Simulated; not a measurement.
# Mg2Si2O6, RPBE: a self-consistent calculation at fixed positions

Program: an electronic-structure code (development build), plane waves with its own PAW datasets. The cell is strained, with displaced atoms. It was generated, and needn't be a real material.

## Input

Lengths are in Å, energies in eV and positions fractional. Keys for the starting density, mixing and convergence are left out.

```yaml
crystal:
  lattice:
    - [2.193803, 4.162543, -0.190566]
    - [-2.367679, 4.262931, -0.25021]
    - [-2.252716, 1.211218, 4.524951]
  atoms:
    - { symbol: Mg, position: [0.361627, 0.25645, 0.072697] }
    - { symbol: Mg, position: [0.642149, 0.696443, 0.920699] }
    - { symbol: Si, position: [0.180413, 0.686246, 0.467582] }
    - { symbol: Si, position: [0.844576, 0.312123, 0.542085] }
    - { symbol: O, position: [0.547389, 0.240985, 0.722658] }
    - { symbol: O, position: [0.210422, 0.853893, 0.728258] }
    - { symbol: O, position: [0.975009, 0.464485, 0.739314] }
    - { symbol: O, position: [0.438604, 0.773004, 0.274777] }
    - { symbol: O, position: [0.768151, 0.14914, 0.285763] }
    - { symbol: O, position: [0.030026, 0.51994, 0.287565] }
kpoints:
  mp_grid: { grid: [5, 5, 4], shift: [0.0, 0.0, 0.5] }
magnetization:
  spin_polarized: false
scf:
  occupations: { method: fermi_dirac }
  lower_state_search: "off"
hamiltonian:
  pseudopotentials: { kind: paw }
  xc: rpbe
basis:
  ecutwfc: 420
```

## Result

- Free energy: -8555.8244 eV per cell, -855.5824 eV per atom (its zero depends on the PAW datasets)
- Energy extrapolated to zero smearing: -8555.8244 eV per cell
- Valence electrons: 64
- k-points at the start of the run: 50
- Spin: not polarised

Electrons near each atom are the smooth valence density's integral over a sphere (radii in Å: Mg 1.40, Si 1.40, O 0.95). The spheres may overlap, only waves up to 11 Å⁻¹ are summed, and the values aren't ionic charges.

| Atom | Electrons |
|---|---|
| Mg 1 | 10.11 |
| Mg 2 | 10.07 |
| Si 3 | 6.02 |
| Si 4 | 6.00 |
| O 5 | 5.91 |
| O 6 | 5.95 |
| O 7 | 5.95 |
| O 8 | 5.93 |
| O 9 | 5.89 |
| O 10 | 5.90 |

Long-wave Fourier components of the smooth valence density, as the integral over the cell of the density times exp(-iG·r), in electrons:

| h k l | d, Å | Re | Im |
|---|---|---|---|
| 0 0 1 | 4.608 | 5.29 | 0.63 |
| 1 1 0 | 4.133 | -5.92 | -1.33 |
| 0 1 1 | 3.836 | -3.69 | -1.68 |
| 1 0 0 | 3.758 | -6.05 | -0.45 |
| 0 1 0 | 3.623 | -6.79 | -1.05 |
| 1 0 -1 | 3.466 | -8.63 | -0.79 |
| 1 1 1 | 3.430 | -6.49 | -0.68 |
| 1 1 -1 | 2.814 | -12.7 | -2.22 |
| 1 0 1 | 2.560 | -9.20 | 0.36 |
| 0 1 2 | 2.549 | -11.0 | -2.80 |
| 1 2 1 | 2.427 | 3.48 | 3.83 |
| 0 1 -1 | 2.366 | 1.13 | 1.04 |
| 2 1 0 | 2.341 | 0.51 | 0.87 |
| 0 0 2 | 2.304 | -12.9 | 1.94 |

This state isn't known to be the ground state.
